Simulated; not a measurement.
# F24Rh8, r2SCAN: a self-consistent calculation at fixed positions

Program: an electronic-structure code (development build), plane waves with its own PAW datasets. The cell is disordered. It was generated, and needn't be a real material.

## Input

Lengths are in Å, energies in eV and positions fractional. Keys for the starting density, mixing and convergence are left out.

```yaml
crystal:
  lattice:
    - [7.738056, -0.996252, 2.371499]
    - [1.076879, 6.845096, 0.20232]
    - [-0.945447, -0.79725, 7.431566]
  atoms:
    - { symbol: F, position: [0.459225, 0.133123, 0.8319] }
    - { symbol: F, position: [0.52775, 0.935998, 0.037228] }
    - { symbol: F, position: [0.538994, 0.664036, 0.961129] }
    - { symbol: F, position: [0.86605, 0.252513, 0.552255] }
    - { symbol: F, position: [0.373201, 0.15036, 0.591753] }
    - { symbol: F, position: [0.917501, 0.450886, 0.251112] }
    - { symbol: F, position: [0.653548, 0.218836, 0.691575] }
    - { symbol: F, position: [0.455367, 0.232933, 0.156047] }
    - { symbol: F, position: [0.895444, 0.099431, 0.737635] }
    - { symbol: F, position: [0.48594, 0.412928, 0.870803] }
    - { symbol: F, position: [0.222963, 0.23593, 0.260646] }
    - { symbol: F, position: [0.102571, 0.816137, 0.10699] }
    - { symbol: F, position: [0.301762, 0.35498, 0.466732] }
    - { symbol: F, position: [0.655034, 0.092288, 0.177127] }
    - { symbol: F, position: [0.076368, 0.591671, 0.898703] }
    - { symbol: F, position: [0.294101, 0.967016, 0.203038] }
    - { symbol: F, position: [0.457028, 0.048173, 0.345012] }
    - { symbol: F, position: [0.026423, 0.355909, 0.740173] }
    - { symbol: F, position: [0.289478, 0.352242, 0.785472] }
    - { symbol: F, position: [0.069413, 0.36584, 0.464406] }
    - { symbol: F, position: [0.833656, 0.525578, 0.589922] }
    - { symbol: F, position: [0.729516, 0.048585, 0.440163] }
    - { symbol: F, position: [0.889012, 0.028311, 0.086417] }
    - { symbol: F, position: [0.896851, 0.187597, 0.300427] }
    - { symbol: Rh, position: [0.338221, 0.6698, 0.657199] }
    - { symbol: Rh, position: [0.737693, 0.75075, 0.218528] }
    - { symbol: Rh, position: [0.04182, 0.911681, 0.447442] }
    - { symbol: Rh, position: [0.617912, 0.38427, 0.411281] }
    - { symbol: Rh, position: [0.682106, 0.85134, 0.709658] }
    - { symbol: Rh, position: [0.15491, 0.05058, 0.866608] }
    - { symbol: Rh, position: [0.316554, 0.594537, 0.226906] }
    - { symbol: Rh, position: [0.758831, 0.353251, 0.978809] }
kpoints:
  mp_grid: { grid: [3, 3, 3], shift: [0.5, 0.5, 0.5] }
magnetization:
  spin_polarized: false
scf:
  occupations: { method: fermi_dirac }
  lower_state_search: "off"
hamiltonian:
  pseudopotentials: { kind: paw }
  xc: r2scan
basis:
  ecutwfc: 500
```

## Result

- Free energy: -70663.5755 eV per cell, -2208.2367 eV per atom (its zero depends on the PAW datasets)
- Energy extrapolated to zero smearing: -70662.4838 eV per cell
- Valence electrons: 304
- k-points at the start of the run: 14
- Spin: not polarised

Electrons near each atom are the smooth valence density's integral over a sphere (radii in Å: F 0.96, Rh 1.40). The spheres may overlap, only waves up to 11 Å⁻¹ are summed, and the values aren't ionic charges.

| Atom | Electrons |
|---|---|
| F 1 | 6.53 |
| F 2 | 6.53 |
| F 3 | 6.53 |
| F 4 | 6.51 |
| F 5 | 6.47 |
| F 6 | 6.53 |
| F 7 | 6.55 |
| F 8 | 6.52 |
| F 9 | 6.60 |
| F 10 | 6.51 |
| F 11 | 6.48 |
| F 12 | 6.54 |
| F 13 | 6.54 |
| F 14 | 6.55 |
| F 15 | 6.48 |
| F 16 | 6.51 |
| F 17 | 6.48 |
| F 18 | 6.49 |
| F 19 | 6.52 |
| F 20 | 6.46 |
| F 21 | 6.54 |
| F 22 | 6.59 |
| F 23 | 6.55 |
| F 24 | 6.52 |
| Rh 25 | 15.45 |
| Rh 26 | 15.41 |
| Rh 27 | 15.40 |
| Rh 28 | 15.40 |
| Rh 29 | 15.38 |
| Rh 30 | 15.35 |
| Rh 31 | 15.38 |
| Rh 32 | 15.35 |

Long-wave Fourier components of the smooth valence density, as the integral over the cell of the density times exp(-iG·r), in electrons:

| h k l | d, Å | Re | Im |
|---|---|---|---|
| 1 0 0 | 8.009 | -12.3 | 10.7 |
| 0 0 1 | 7.370 | -8.35 | -8.18 |
| 0 1 0 | 6.891 | 10.6 | -31.1 |
| 1 0 1 | 6.005 | -3.66 | -1.33 |
| 1 1 0 | 5.368 | 17.7 | 4.30 |
| 0 1 -1 | 5.315 | -2.28 | 14.2 |
| 1 -1 0 | 5.090 | -0.24 | 6.28 |
| 1 0 -1 | 4.983 | -15.3 | -0.91 |
| 0 1 1 | 4.793 | 13.3 | 9.24 |
| 1 -1 1 | 4.629 | -16.4 | -6.58 |
| 1 1 1 | 4.432 | 5.59 | -11.5 |
| 1 1 -1 | 4.252 | -10.3 | -7.79 |
| 2 0 0 | 4.004 | -20.4 | 2.81 |
| 1 -1 -1 | 3.853 | 9.57 | -9.28 |

This state isn't known to be the ground state.
